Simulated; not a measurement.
# ZrPd, r2SCAN: a self-consistent calculation at fixed positions

Program: an electronic-structure code (development build), plane waves with its own PAW datasets. The cell is a crystal's, with a point defect. It was generated, and needn't be a real material.

## Input

Lengths are in Å, energies in eV and positions fractional. Keys for the starting density, mixing and convergence are left out.

```yaml
crystal:
  lattice:
    - [0.053392, 3.316484, 0.006832]
    - [3.358906, 0.053392, -0.069402]
    - [1.820384, 1.673692, -5.671803]
  atoms:
    - { symbol: Zr, position: [0.34223, 0.352168, 0.319445] }
    - { symbol: Pd, position: [0.992087, 0.979123, 0.004721] }
kpoints:
  mp_grid: { grid: [6, 6, 3], shift: [0.0, 0.5, 0.0] }
magnetization:
  spin_polarized: false
scf:
  occupations: { method: fermi_dirac }
  lower_state_search: "off"
hamiltonian:
  pseudopotentials: { kind: paw }
  xc: r2scan
basis:
  ecutwfc: 500
```

## Result

- Free energy: -11179.5200 eV per cell, -5589.7600 eV per atom (its zero depends on the PAW datasets)
- Energy extrapolated to zero smearing: -11179.4771 eV per cell
- Valence electrons: 30
- k-points at the start of the run: 54
- Spin: not polarised

Electrons near each atom are the smooth valence density's integral over a sphere (radii in Å: Zr 1.40, Pd 1.40). The spheres may overlap, only waves up to 11 Å⁻¹ are summed, and the values aren't ionic charges.

| Atom | Electrons |
|---|---|
| Zr 1 | 9.75 |
| Pd 2 | 17.10 |

Long-wave Fourier components of the smooth valence density, as the integral over the cell of the density times exp(-iG·r), in electrons:

| h k l | d, Å | Re | Im |
|---|---|---|---|
| 0 0 1 | 5.637 | 11.9 | -9.06 |
| 0 1 1 | 3.253 | 9.31 | 6.71 |
| 1 0 0 | 3.185 | 8.78 | -4.42 |
| 0 1 0 | 3.181 | 8.34 | -3.18 |
| 1 0 1 | 3.176 | 8.90 | 5.33 |
| 0 0 2 | 2.818 | 7.29 | 3.34 |
| 0 1 2 | 2.555 | 14.9 | 0.94 |
| 1 0 -1 | 2.492 | 14.4 | 0.18 |
| 1 0 2 | 2.480 | 14.3 | 0.38 |
| 0 1 -1 | 2.454 | 14.0 | 0.70 |
| 1 1 1 | 2.397 | 13.6 | 1.05 |
| 1 -1 0 | 2.321 | 13.1 | -0.49 |
| 1 1 2 | 2.227 | 6.56 | -2.29 |
| 1 1 0 | 2.186 | 6.92 | 5.02 |

This state isn't known to be the ground state.
